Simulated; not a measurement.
# CoCa2N2, HSE06: a self-consistent calculation at fixed positions

Program: an electronic-structure code (development build), plane waves with its own PAW datasets. The cell is a known structure type with other elements put in, at an estimated volume. It was generated, and needn't be a real material.

## Input

Lengths are in Å, energies in eV and positions fractional. Keys for the starting density, mixing and convergence are left out.

```yaml
crystal:
  lattice:
    - [0.0, 3.51703175, 0.0]
    - [3.51703175, 0.0, 0.0]
    - [1.75851538, 1.75851538, -6.21175344]
  atoms:
    - { symbol: Co, position: [0.0, 0.0, 0.0], spin: 3.0 }
    - { symbol: Ca, position: [0.336, 0.336, 0.328], spin: 0.0 }
    - { symbol: Ca, position: [0.664, 0.664, 0.672], spin: 0.0 }
    - { symbol: "N", position: [0.1455, 0.1455, 0.709], spin: 0.0 }
    - { symbol: "N", position: [0.8545, 0.8545, 0.291], spin: 0.0 }
kpoints:
  mp_grid: { grid: [5, 5, 3], shift: [0, 0, 0] }
magnetization:
  spin_polarized: true
scf:
  occupations: { method: gaussian, width: 0.1394 }
hamiltonian:
  pseudopotentials: { kind: paw }
  xc: hse06
basis:
  ecutwfc: 420
```

## Result

- Free energy: -9530.7885 eV per cell, -1906.1577 eV per atom (its zero depends on the PAW datasets)
- Energy extrapolated to zero smearing: -9530.7885 eV per cell
- Valence electrons: 47
- k-points at the start of the run: 24
- Spin: collinear
- Total spin moment of the cell: about 3.0 μB

Electrons near each atom are the smooth valence density's integral over a sphere (radii in Å: Co 1.39, Ca 1.40, N 1.02). The spheres may overlap, only waves up to 11 Å⁻¹ are summed, and the values aren't ionic charges. The spin moments are the program's own, from other spheres that don't overlap.

| Atom | Electrons | Spin moment, μB |
|---|---|---|
| Co 1 | 17.02 | 2.29 |
| Ca 2 | 8.67 | 0.01 |
| Ca 3 | 8.67 | 0.01 |
| N 4 | 4.91 | 0.18 |
| N 5 | 4.91 | 0.18 |

Long-wave Fourier components of the smooth valence density, as its integral over the cell times exp(-iG·r), in electrons:

| h k l | d, Å | Re | Im |
|---|---|---|---|
| 0 0 1 | 6.212 | 5.22 | 0.00 |
| 0 1 0 | 3.384 | 11.5 | 0.00 |
| 0 1 1 | 3.384 | 11.5 | 0.00 |
| 1 0 0 | 3.384 | 11.5 | 0.00 |
| 1 0 1 | 3.384 | 11.5 | 0.00 |
| 0 0 2 | 3.106 | -0.34 | 0.00 |
| 0 1 2 | 2.681 | 16.1 | 0.00 |
| 0 1 -1 | 2.681 | 16.1 | 0.00 |
| 1 0 2 | 2.681 | 16.1 | 0.00 |
| 1 0 -1 | 2.681 | 16.1 | 0.00 |
| 1 1 1 | 2.487 | 26.4 | 0.00 |
| 1 -1 0 | 2.487 | 26.4 | 0.00 |
| 1 1 0 | 2.309 | 5.09 | 0.00 |
| 1 1 2 | 2.309 | 5.09 | 0.00 |

This state isn't known to be the ground state. A hybrid can settle in a wrong state on a partly filled d or f shell, so these values are doubtful.
